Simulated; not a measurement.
# N2O8Gd4, r2SCAN: a self-consistent calculation at fixed positions

Program: an electronic-structure code (development build), plane waves with its own PAW datasets. The cell is a slab in vacuum. It was generated, and needn't be a real material.

## Input

Lengths are in Å, energies in eV and positions fractional. Keys for the starting density, mixing and convergence are left out.

```yaml
crystal:
  lattice:
    - [3.710057, 0.0, 0.0]
    - [1.956391, 6.139115, 0.0]
    - [0.0, 0.0, 23.04135199]
  atoms:
    - { symbol: "N", position: [0.99503, 0.0266, 0.36890196] }
    - { symbol: "N", position: [0.881309, 0.222041, 0.51969933] }
    - { symbol: O, position: [0.944772, 0.122651, 0.44387374] }
    - { symbol: O, position: [0.825406, 0.327622, 0.59564517] }
    - { symbol: O, position: [0.471689, 0.025787, 0.37073066] }
    - { symbol: O, position: [0.382505, 0.222347, 0.52195048] }
    - { symbol: O, position: [0.157735, 0.676578, 0.48338695] }
    - { symbol: O, position: [0.071801, 0.861577, 0.63109804] }
    - { symbol: O, position: [0.714113, 0.573302, 0.40659867] }
    - { symbol: O, position: [0.610639, 0.766901, 0.5553423] }
    - { symbol: Gd, position: [0.29026, 0.397912, 0.42107715] }
    - { symbol: Gd, position: [0.179493, 0.60151, 0.57322391] }
    - { symbol: Gd, position: [0.578366, 0.842603, 0.46924886] }
    - { symbol: Gd, position: [0.46175, 0.051556, 0.61551713] }
kpoints:
  mp_grid: { grid: [5, 3, 1], shift: [0.0, 0.5, 0.0] }
magnetization:
  spin_polarized: false
scf:
  occupations: { method: fermi_dirac, width: 0.0804 }
  lower_state_search: standard
hamiltonian:
  pseudopotentials: { kind: paw }
  xc: r2scan
efield:
  axis: 3
  dipole_correction: true
basis:
  ecutwfc: 500
```

## Result

- Free energy: -42672.3334 eV per cell, -3048.0238 eV per atom (its zero depends on the PAW datasets)
- Energy extrapolated to zero smearing: -42672.1067 eV per cell
- Valence electrons: 130
- k-points at the start of the run: 8
- Spin: not polarised

Electrons near each atom are the smooth valence density's integral over a sphere (radii in Å: N 1.02, O 0.95, Gd 1.40). The spheres may overlap, only waves up to 11 Å⁻¹ are summed, and the values aren't ionic charges.

| Atom | Electrons |
|---|---|
| N 1 | 4.25 |
| N 2 | 4.37 |
| O 3 | 5.56 |
| O 4 | 5.57 |
| O 5 | 5.44 |
| O 6 | 5.58 |
| O 7 | 5.87 |
| O 8 | 5.76 |
| O 9 | 5.74 |
| O 10 | 5.90 |
| Gd 11 | 15.89 |
| Gd 12 | 16.19 |
| Gd 13 | 16.17 |
| Gd 14 | 15.93 |

Long-wave Fourier components of the smooth valence density, as its integral over the cell times exp(-iG·r), in electrons:

| h k l | d, Å | Re | Im |
|---|---|---|---|
| 0 0 1 | 23.041 | -112 | 5.03 |
| 0 0 2 | 11.521 | 66.2 | -6.67 |
| 0 0 3 | 7.681 | -14.6 | 3.52 |
| 0 1 0 | 6.139 | 8.15 | 5.26 |
| 0 1 1 | 5.932 | -8.10 | -1.41 |
| 0 1 -1 | 5.932 | 0.60 | -10.1 |
| 0 0 4 | 5.760 | -21.8 | 3.12 |
| 0 1 2 | 5.418 | 0.93 | 0.89 |
| 0 1 -2 | 5.418 | -12.1 | 13.2 |
| 0 1 3 | 4.795 | 5.67 | -4.45 |
| 0 1 -3 | 4.795 | 17.1 | -12.5 |
| 0 0 5 | 4.608 | 33.4 | -10.1 |
| 0 1 4 | 4.201 | -4.50 | 10.7 |
| 0 1 -4 | 4.201 | -9.92 | 7.59 |

This state isn't known to be the ground state.
